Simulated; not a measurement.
# Pb2I2F2Au, PBE: a self-consistent calculation at fixed positions

Program: an electronic-structure code (development build), plane waves with its own PAW datasets. The cell is a crystal's, with a point defect. It was generated, and needn't be a real material.

## Input

Lengths are in Å, energies in eV and positions fractional. Keys for the starting density, mixing and convergence are left out.

```yaml
crystal:
  lattice:
    - [4.326621, 0.016537, -0.078361]
    - [0.016537, 4.396101, 0.103021]
    - [-0.162735, 0.213949, 9.400744]
  atoms:
    - { symbol: Pb, position: [0.257263, 0.242945, 0.166573] }
    - { symbol: Pb, position: [0.753494, 0.75091, 0.83602] }
    - { symbol: I, position: [0.246378, 0.257773, 0.670016] }
    - { symbol: I, position: [0.745023, 0.764292, 0.339299] }
    - { symbol: F, position: [0.748578, 0.245181, 0.998764] }
    - { symbol: F, position: [0.262632, 0.745832, 0.002232] }
    - { symbol: Au, position: [0.728531, 0.216397, 0.486754] }
kpoints:
  mp_grid: { grid: [4, 4, 2], shift: [0.0, 0.0, 0.5] }
magnetization:
  spin_polarized: false
scf:
  occupations: { method: methfessel_paxton, width: 0.0111 }
  lower_state_search: "off"
hamiltonian:
  pseudopotentials: { kind: paw }
  xc: pbe
total_charge: 1
basis:
  ecutwfc: 420
```

## Result

- Free energy: -53615.5208 eV per cell, -7659.3601 eV per atom (its zero depends on the PAW datasets)
- Energy extrapolated to zero smearing: -53615.5208 eV per cell
- Valence electrons: 94
- k-points at the start of the run: 16
- Spin: not polarised

Electrons near each atom are the smooth valence density's integral over a sphere (radii in Å: Pb 1.40, I 1.40, F 0.96, Au 1.40). The spheres may overlap, only waves up to 11 Å⁻¹ are summed, and the values aren't ionic charges.

| Atom | Electrons |
|---|---|
| Pb 1 | 11.63 |
| Pb 2 | 11.64 |
| I 3 | 15.06 |
| I 4 | 15.16 |
| F 5 | 6.61 |
| F 6 | 6.61 |
| Au 7 | 17.91 |

Long-wave Fourier components of the smooth valence density, as its integral over the cell times exp(-iG·r), in electrons:

| h k l | d, Å | Re | Im |
|---|---|---|---|
| 0 0 1 | 9.389 | -7.33 | -1.15 |
| 0 0 2 | 4.694 | 5.03 | 3.41 |
| 0 1 0 | 4.393 | 4.24 | -14.6 |
| 1 0 0 | 4.324 | -2.91 | 14.6 |
| 0 1 1 | 4.051 | 1.07 | 11.5 |
| 1 0 -1 | 3.982 | -4.91 | -15.8 |
| 0 1 -1 | 3.910 | -7.09 | 15.3 |
| 1 0 1 | 3.876 | 7.47 | -13.0 |
| 0 1 2 | 3.284 | -28.3 | -9.34 |
| 1 0 -2 | 3.239 | 32.9 | 13.9 |
| 0 1 -2 | 3.136 | 31.6 | -11.9 |
| 0 0 3 | 3.130 | 4.86 | -4.60 |
| 1 0 2 | 3.126 | -35.8 | 12.9 |
| 1 1 0 | 3.095 | -13.5 | 5.14 |

This state isn't known to be the ground state.
